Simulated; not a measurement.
# Pr2O4, r2SCAN +U: a self-consistent calculation at fixed positions

Program: an electronic-structure code (development build), plane waves with its own PAW datasets. The cell is a known structure type with other elements put in, at an estimated volume. It was generated, and needn't be a real material.

## Input

Lengths are in Å, energies in eV and positions fractional. Keys for the starting density, mixing and convergence are left out.

```yaml
crystal:
  lattice:
    - [0.0, 5.514686, 5.514686]
    - [2.757343, 0.0, 2.757343]
    - [2.757343, 2.757343, 0.0]
  atoms:
    - { symbol: Pr, position: [0.0, 0.0, 0.0], spin: 2.0 }
    - { symbol: Pr, position: [0.5, 0.0, 0.0], spin: 2.0 }
    - { symbol: O, position: [0.125, 0.25, 0.25] }
    - { symbol: O, position: [0.625, 0.25, 0.25] }
    - { symbol: O, position: [0.375, 0.75, 0.75] }
    - { symbol: O, position: [0.875, 0.75, 0.75] }
kpoints:
  mp_grid: { grid: [3, 6, 6], shift: [0.0, 0.0, 0.0] }
magnetization:
  spin_polarized: true
scf:
  occupations: { method: fermi_dirac }
hamiltonian:
  pseudopotentials: { kind: paw }
  xc: r2scan
  hubbard:
    projectors: all-electron-ortho-atomic
    sites: [{ species: Pr, l: f, u_eff: 4.11 }]
basis:
  ecutwfc: 500
```

## Result

- Free energy: -16178.3482 eV per cell, -2696.3914 eV per atom (its zero depends on the PAW datasets)
- Energy extrapolated to zero smearing: -16178.3099 eV per cell
- Valence electrons: 50
- k-points at the start of the run: 56 (the crystal's symmetry wasn't imposed)
- Spin: collinear
- Total spin moment of the cell: about 2.0 μB

Electrons near each atom are the smooth valence density's integral over a sphere (radii in Å: Pr 1.40, O 0.95). The spheres may overlap, only waves up to 11 Å⁻¹ are summed, and the values aren't ionic charges. The spin moments are the program's own, from other spheres that don't overlap.

| Atom | Electrons | Spin moment, μB |
|---|---|---|
| Pr 1 | 10.32 | 1.40 |
| Pr 2 | 10.32 | 1.40 |
| O 3 | 5.69 | -0.24 |
| O 4 | 5.69 | -0.24 |
| O 5 | 5.69 | -0.24 |
| O 6 | 5.69 | -0.24 |

Long-wave Fourier components of the smooth valence density, as its integral over the cell times exp(-iG·r), in electrons:

| h k l | d, Å | Re | Im |
|---|---|---|---|
| 0 0 1 | 3.184 | 11.9 | 0.00 |
| 0 1 0 | 3.184 | 11.9 | 0.00 |
| 2 0 0 | 3.184 | 11.9 | 0.00 |
| 2 1 1 | 3.184 | 11.9 | 0.00 |
| 0 1 1 | 2.757 | -7.60 | 0.00 |
| 2 0 1 | 2.757 | -7.59 | 0.00 |
| 2 1 0 | 2.757 | -7.59 | 0.00 |
| 0 1 -1 | 1.950 | 15.9 | 0.00 |
| 2 0 -1 | 1.950 | 15.9 | 0.00 |
| 2 1 2 | 1.950 | 15.9 | 0.00 |
| 2 2 1 | 1.950 | 15.9 | 0.00 |
| 2 -1 0 | 1.950 | 15.9 | 0.00 |
| 4 1 1 | 1.950 | 15.9 | 0.00 |
| 0 1 2 | 1.663 | 2.01 | 0.00 |

This state isn't known to be the ground state. An open f shell has many self-consistent states, and a run often ends in a higher one.
